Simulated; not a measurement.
# NiAg2O2, HSE06: a self-consistent calculation at fixed positions

Program: an electronic-structure code (development build), plane waves with its own PAW datasets. The cell matches entry 1509683 of the Crystallography Open Database, at 1.028 times its volume per atom.

## Input

Lengths are in Å, energies in eV and positions fractional. Keys for the starting density, mixing and convergence are left out.

```yaml
crystal:
  lattice:
    - [2.946415, 0.0, 0.0]
    - [-1.473207, 2.551672, 0.0]
    - [-1.473207, 0.850557, 8.084731]
  atoms:
    - { symbol: Ni, position: [0.0, 0.0, 0.0], spin: 2.0 }
    - { symbol: Ag, position: [0.21395, 0.78605, 0.64185] }
    - { symbol: Ag, position: [0.78605, 0.21395, 0.35815] }
    - { symbol: O, position: [0.37589, 0.62411, 0.12767] }
    - { symbol: O, position: [0.62411, 0.37589, 0.87233] }
kpoints:
  mp_grid: { grid: [7, 7, 3], shift: [0, 0, 0] }
magnetization:
  spin_polarized: true
scf:
  occupations: { method: fermi_dirac, width: 0.0265 }
hamiltonian:
  pseudopotentials: { kind: paw }
  xc: hse06
basis:
  ecutwfc: 420
```

## Result

- Free energy: -22157.1188 eV per cell, -4431.4238 eV per atom (its zero depends on the PAW datasets)
- Energy extrapolated to zero smearing: -22157.1181 eV per cell
- Valence electrons: 68
- k-points at the start of the run: 44
- Spin: collinear
- Total spin moment of the cell: about 1.2 μB

Electrons near each atom are the smooth valence density's integral over a sphere (radii in Å: Ni 1.38, Ag 1.40, O 0.95). The spheres may overlap, only waves up to 11 Å⁻¹ are summed, and the values aren't ionic charges. The spin moments are the program's own, from other spheres that don't overlap.

| Atom | Electrons | Spin moment, μB |
|---|---|---|
| Ni 1 | 18.11 | 1.24 |
| Ag 2 | 17.99 | 0.01 |
| Ag 3 | 17.99 | 0.01 |
| O 4 | 5.64 | -0.08 |
| O 5 | 5.64 | -0.08 |

Long-wave Fourier components of the smooth valence density, as its integral over the cell times exp(-iG·r), in electrons:

| h k l | d, Å | Re | Im |
|---|---|---|---|
| 0 0 1 | 8.085 | 2.78 | 0.00 |
| 0 0 2 | 4.042 | 8.54 | 0.00 |
| 0 0 3 | 2.695 | 27.2 | 0.00 |
| 1 0 0 | 2.538 | 11.7 | 0.00 |
| 1 -1 -1 | 2.538 | 11.7 | 0.00 |
| 0 1 0 | 2.538 | 11.7 | 0.00 |
| 0 1 1 | 2.497 | -7.23 | 0.00 |
| 1 0 -1 | 2.497 | -7.23 | 0.00 |
| 1 -1 0 | 2.497 | -7.24 | 0.00 |
| 0 1 -1 | 2.352 | 17.0 | 0.00 |
| 1 0 1 | 2.352 | 17.0 | 0.00 |
| 1 -1 -2 | 2.352 | 17.0 | 0.00 |
| 0 1 2 | 2.258 | 34.3 | 0.00 |
| 1 0 -2 | 2.258 | 34.3 | 0.00 |

This state isn't known to be the ground state.
